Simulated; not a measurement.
# KF, r2SCAN: a self-consistent calculation at fixed positions

Program: an electronic-structure code (development build), plane waves with its own PAW datasets. The cell is a known structure type with other elements put in, at an estimated volume. It was generated, and needn't be a real material.

## Input

Lengths are in Å, energies in eV and positions fractional. Keys for the starting density, mixing and convergence are left out.

```yaml
crystal:
  lattice:
    - [0.0, 2.862267, 2.862267]
    - [2.862267, 0.0, 2.862267]
    - [2.862267, 2.862267, 0.0]
  atoms:
    - { symbol: K, position: [0.0, 0.0, 0.0] }
    - { symbol: F, position: [0.5, 0.5, 0.5] }
kpoints:
  mp_grid: { grid: [5, 5, 5], shift: [0.0, 0.0, 0.0] }
magnetization:
  spin_polarized: false
scf:
  occupations: { method: fermi_dirac }
  lower_state_search: "off"
hamiltonian:
  pseudopotentials: { kind: paw }
  xc: r2scan
basis:
  ecutwfc: 500
```

## Result

- Free energy: -2355.0282 eV per cell, -1177.5141 eV per atom (its zero depends on the PAW datasets)
- Energy extrapolated to zero smearing: -2355.0282 eV per cell
- Valence electrons: 16
- k-points at the start of the run: 10
- Spin: not polarised

Electrons near each atom are the smooth valence density's integral over a sphere (radii in Å: K 1.40, F 0.96). The spheres may overlap, only waves up to 11 Å⁻¹ are summed, and the values aren't ionic charges.

| Atom | Electrons |
|---|---|
| K 1 | 7.81 |
| F 2 | 6.69 |

Long-wave Fourier components of the smooth valence density, as its integral over the cell times exp(-iG·r), in electrons:

| h k l | d, Å | Re | Im |
|---|---|---|---|
| 0 1 0 | 3.305 | -0.41 | 0.00 |
| 1 0 0 | 3.305 | -0.41 | 0.00 |
| 1 1 1 | 3.305 | -0.41 | 0.00 |
| 0 0 1 | 3.305 | -0.41 | 0.00 |
| 0 1 1 | 2.862 | 10.3 | 0.00 |
| 1 0 1 | 2.862 | 10.3 | 0.00 |
| 1 1 0 | 2.862 | 10.3 | 0.00 |
| 0 1 -1 | 2.024 | 7.02 | 0.00 |
| 1 0 -1 | 2.024 | 7.02 | 0.00 |
| 1 1 2 | 2.024 | 7.02 | 0.00 |
| 1 2 1 | 2.024 | 7.02 | 0.00 |
| 1 -1 0 | 2.024 | 7.02 | 0.00 |
| 2 1 1 | 2.024 | 7.02 | 0.00 |
| 1 2 2 | 1.726 | -1.16 | 0.00 |

This state isn't known to be the ground state.
